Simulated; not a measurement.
# P3CuHf2, a composed functional: a self-consistent calculation at fixed positions

Program: an electronic-structure code (development build), plane waves with its own PAW datasets. The cell is a known structure type with other elements put in, then strained and with its atoms displaced. It was generated, and needn't be a real material.

## Input

Lengths are in Å, energies in eV and positions fractional. Keys for the starting density, mixing and convergence are left out.

```yaml
crystal:
  lattice:
    - [3.742796, -0.002903, 0.002368]
    - [-0.002903, 3.61841, 0.015968]
    - [0.005189, 0.034997, 7.933941]
  atoms:
    - { symbol: P, position: [0.501145, 0.586954, 0.990881] }
    - { symbol: Cu, position: [0.094105, 0.958758, 0.00813] }
    - { symbol: Hf, position: [0.015786, 0.397474, 0.760341] }
    - { symbol: Hf, position: [0.468463, 0.011173, 0.273704] }
    - { symbol: P, position: [0.084722, 0.533258, 0.405413] }
    - { symbol: P, position: [0.379289, 0.933775, 0.624368] }
kpoints:
  mp_grid: { grid: [5, 5, 3], shift: [0.5, 0.0, 0.0] }
magnetization:
  spin_polarized: false
scf:
  occupations: { method: fermi_dirac, width: 0.0197 }
  lower_state_search: "off"
hamiltonian:
  pseudopotentials: { kind: paw }
  xc: { exchange: pbe, correlation: none }
basis:
  ecutwfc: 420
```

## Result

- Free energy: -40013.8245 eV per cell, -6668.9707 eV per atom (its zero depends on the PAW datasets)
- Energy extrapolated to zero smearing: -40013.8212 eV per cell
- Valence electrons: 86
- k-points at the start of the run: 38
- Spin: not polarised

Electrons near each atom are the smooth valence density's integral over a sphere (radii in Å: P 1.39, Cu 1.40, Hf 1.40). The spheres may overlap, only waves up to 11 Å⁻¹ are summed, and the values aren't ionic charges.

| Atom | Electrons |
|---|---|
| P 1 | 4.96 |
| Cu 2 | 19.04 |
| Hf 3 | 24.10 |
| Hf 4 | 24.01 |
| P 5 | 4.67 |
| P 6 | 4.73 |

Long-wave Fourier components of the smooth valence density, as its integral over the cell times exp(-iG·r), in electrons:

| h k l | d, Å | Re | Im |
|---|---|---|---|
| 0 0 1 | 7.934 | 13.8 | 0.17 |
| 0 0 2 | 3.967 | -19.4 | 7.02 |
| 1 0 0 | 3.743 | 11.1 | -17.9 |
| 0 1 0 | 3.618 | 16.6 | -6.08 |
| 1 0 1 | 3.387 | 12.1 | 27.6 |
| 1 0 -1 | 3.383 | 15.6 | -39.6 |
| 0 1 1 | 3.303 | 18.9 | -27.6 |
| 0 1 -1 | 3.281 | -0.13 | 34.5 |
| 1 0 2 | 2.724 | 9.70 | -4.87 |
| 1 0 -2 | 2.721 | 9.59 | -1.46 |
| 0 1 2 | 2.685 | 11.1 | 13.9 |
| 0 1 -2 | 2.662 | 6.93 | 15.8 |
| 0 0 3 | 2.645 | 19.9 | -3.49 |
| 1 -1 0 | 2.603 | -19.0 | -3.14 |

This state isn't known to be the ground state.
